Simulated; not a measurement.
# Sr3Sb4Li4, PBE: a self-consistent calculation at fixed positions

Program: an electronic-structure code (development build), plane waves with its own PAW datasets. The cell is a known structure type with other elements put in, at an estimated volume. It was generated, and needn't be a real material.

## Input

Lengths are in Å, energies in eV and positions fractional. Keys for the starting density, mixing and convergence are left out.

```yaml
crystal:
  lattice:
    - [0.0, 7.197548, 0.0]
    - [4.719167, 0.0, 0.0]
    - [2.359584, 3.598774, -7.84772]
  atoms:
    - { symbol: Sr, position: [0.0, 0.0, 0.0] }
    - { symbol: Sr, position: [0.6315, 0.1315, 0.737] }
    - { symbol: Sr, position: [0.3685, 0.8685, 0.263] }
    - { symbol: Sb, position: [0.67334, 0.5, 0.0] }
    - { symbol: Sb, position: [0.32666, 0.5, 0.0] }
    - { symbol: Sb, position: [0.21219, 0.21219, 0.57562] }
    - { symbol: Sb, position: [0.78781, 0.78781, 0.42438] }
    - { symbol: Li, position: [0.6221, 0.3211, 0.3578] }
    - { symbol: Li, position: [0.0201, 0.3211, 0.3578] }
    - { symbol: Li, position: [0.3779, 0.6789, 0.6422] }
    - { symbol: Li, position: [0.9799, 0.6789, 0.6422] }
kpoints:
  mp_grid: { grid: [3, 4, 3], shift: [0.0, 0.5, 0.5] }
magnetization:
  spin_polarized: false
scf:
  occupations: { method: fermi_dirac }
  lower_state_search: "off"
hamiltonian:
  pseudopotentials: { kind: paw }
  xc: pbe
basis:
  ecutwfc: 420
```

## Result

- Free energy: -37398.2737 eV per cell, -3399.8431 eV per atom (its zero depends on the PAW datasets)
- Energy extrapolated to zero smearing: -37398.2701 eV per cell
- Valence electrons: 102
- k-points at the start of the run: 12
- Spin: not polarised

Electrons near each atom are the smooth valence density's integral over a sphere (radii in Å: Sr 1.40, Sb 1.40, Li 1.40). The spheres may overlap, only waves up to 11 Å⁻¹ are summed, and the values aren't ionic charges.

| Atom | Electrons |
|---|---|
| Sr 1 | 8.04 |
| Sr 2 | 8.06 |
| Sr 3 | 8.06 |
| Sb 4 | 13.38 |
| Sb 5 | 13.38 |
| Sb 6 | 13.26 |
| Sb 7 | 13.26 |
| Li 8 | 2.76 |
| Li 9 | 2.76 |
| Li 10 | 2.76 |
| Li 11 | 2.76 |

Long-wave Fourier components of the smooth valence density, as its integral over the cell times exp(-iG·r), in electrons:

| h k l | d, Å | Re | Im |
|---|---|---|---|
| 0 0 1 | 7.848 | 3.33 | 0.00 |
| 1 0 0 | 6.542 | -7.49 | 0.00 |
| 1 0 1 | 6.542 | -7.49 | 0.00 |
| 0 1 0 | 4.519 | -5.87 | 0.00 |
| 0 1 1 | 4.519 | -5.87 | 0.00 |
| 1 0 2 | 4.232 | -11.5 | 0.00 |
| 1 0 -1 | 4.232 | -11.5 | 0.00 |
| 1 1 1 | 3.946 | 23.2 | 0.00 |
| 1 -1 0 | 3.946 | 23.2 | 0.00 |
| 0 0 2 | 3.924 | 26.5 | 0.00 |
| 2 0 1 | 3.599 | 18.7 | 0.00 |
| 1 1 0 | 3.526 | -0.69 | 0.00 |
| 1 1 2 | 3.526 | -0.69 | 0.00 |
| 1 -1 1 | 3.526 | -0.69 | 0.00 |

This state isn't known to be the ground state.
